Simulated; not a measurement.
# O6CoReSr2, r2SCAN: a self-consistent calculation at fixed positions

Program: an electronic-structure code (development build), plane waves with its own PAW datasets. The cell is disordered. It was generated, and needn't be a real material.

## Input

Lengths are in Å, energies in eV and positions fractional. Keys for the starting density, mixing and convergence are left out.

```yaml
crystal:
  lattice:
    - [5.008162, 0.008741, 0.387044]
    - [0.039021, 5.407071, 0.022347]
    - [0.61106, -0.365942, 4.676462]
  atoms:
    - { symbol: O, position: [0.545787, 0.943889, 0.320478] }
    - { symbol: O, position: [0.82444, 0.557058, 0.559866] }
    - { symbol: O, position: [0.415411, 0.600678, 0.12655] }
    - { symbol: O, position: [0.018262, 0.732125, 0.189691] }
    - { symbol: Co, position: [0.777821, 0.788095, 0.919264] }
    - { symbol: Re, position: [0.312106, 0.856671, 0.82644] }
    - { symbol: Sr, position: [0.375461, 0.341611, 0.58082] }
    - { symbol: Sr, position: [0.947894, 0.243101, 0.159075] }
    - { symbol: O, position: [0.150289, 0.708331, 0.465822] }
    - { symbol: O, position: [0.854254, 0.187543, 0.675131] }
kpoints:
  mp_grid: { grid: [4, 4, 4], shift: [0.0, 0.5, 0.5] }
magnetization:
  spin_polarized: false
scf:
  occupations: { method: fermi_dirac }
  lower_state_search: "off"
hamiltonian:
  pseudopotentials: { kind: paw }
  xc: r2scan
basis:
  ecutwfc: 500
```

## Result

- Free energy: -26519.3842 eV per cell, -2651.9384 eV per atom (its zero depends on the PAW datasets)
- Energy extrapolated to zero smearing: -26519.2670 eV per cell
- Valence electrons: 88
- k-points at the start of the run: 32
- Spin: not polarised

Electrons near each atom are the smooth valence density's integral over a sphere (radii in Å: O 0.95, Co 1.39, Re 1.40, Sr 1.40). The spheres may overlap, only waves up to 11 Å⁻¹ are summed, and the values aren't ionic charges.

| Atom | Electrons |
|---|---|
| O 1 | 5.54 |
| O 2 | 5.51 |
| O 3 | 5.53 |
| O 4 | 5.63 |
| Co 5 | 16.79 |
| Re 6 | 13.52 |
| Sr 7 | 8.24 |
| Sr 8 | 8.23 |
| O 9 | 5.55 |
| O 10 | 5.52 |

Long-wave Fourier components of the smooth valence density, as its integral over the cell times exp(-iG·r), in electrons:

| h k l | d, Å | Re | Im |
|---|---|---|---|
| 0 1 0 | 5.391 | 3.22 | 23.1 |
| 1 0 0 | 4.915 | 4.14 | 4.36 |
| 0 0 1 | 4.617 | 6.69 | 6.92 |
| 1 0 1 | 3.776 | -0.14 | 4.41 |
| 1 1 0 | 3.678 | -2.56 | 0.39 |
| 0 1 -1 | 3.646 | 11.2 | 10.7 |
| 1 -1 0 | 3.588 | -2.27 | 3.03 |
| 0 1 1 | 3.382 | 4.93 | 19.0 |
| 1 -1 1 | 3.157 | 15.8 | 10.9 |
| 1 0 -1 | 3.065 | 3.61 | 8.66 |
| 1 1 1 | 3.032 | 1.34 | -4.63 |
| 1 1 -1 | 2.743 | -7.24 | -2.22 |
| 0 2 0 | 2.696 | -20.5 | 5.79 |
| 1 -1 -1 | 2.592 | 6.18 | 1.91 |

This state isn't known to be the ground state.
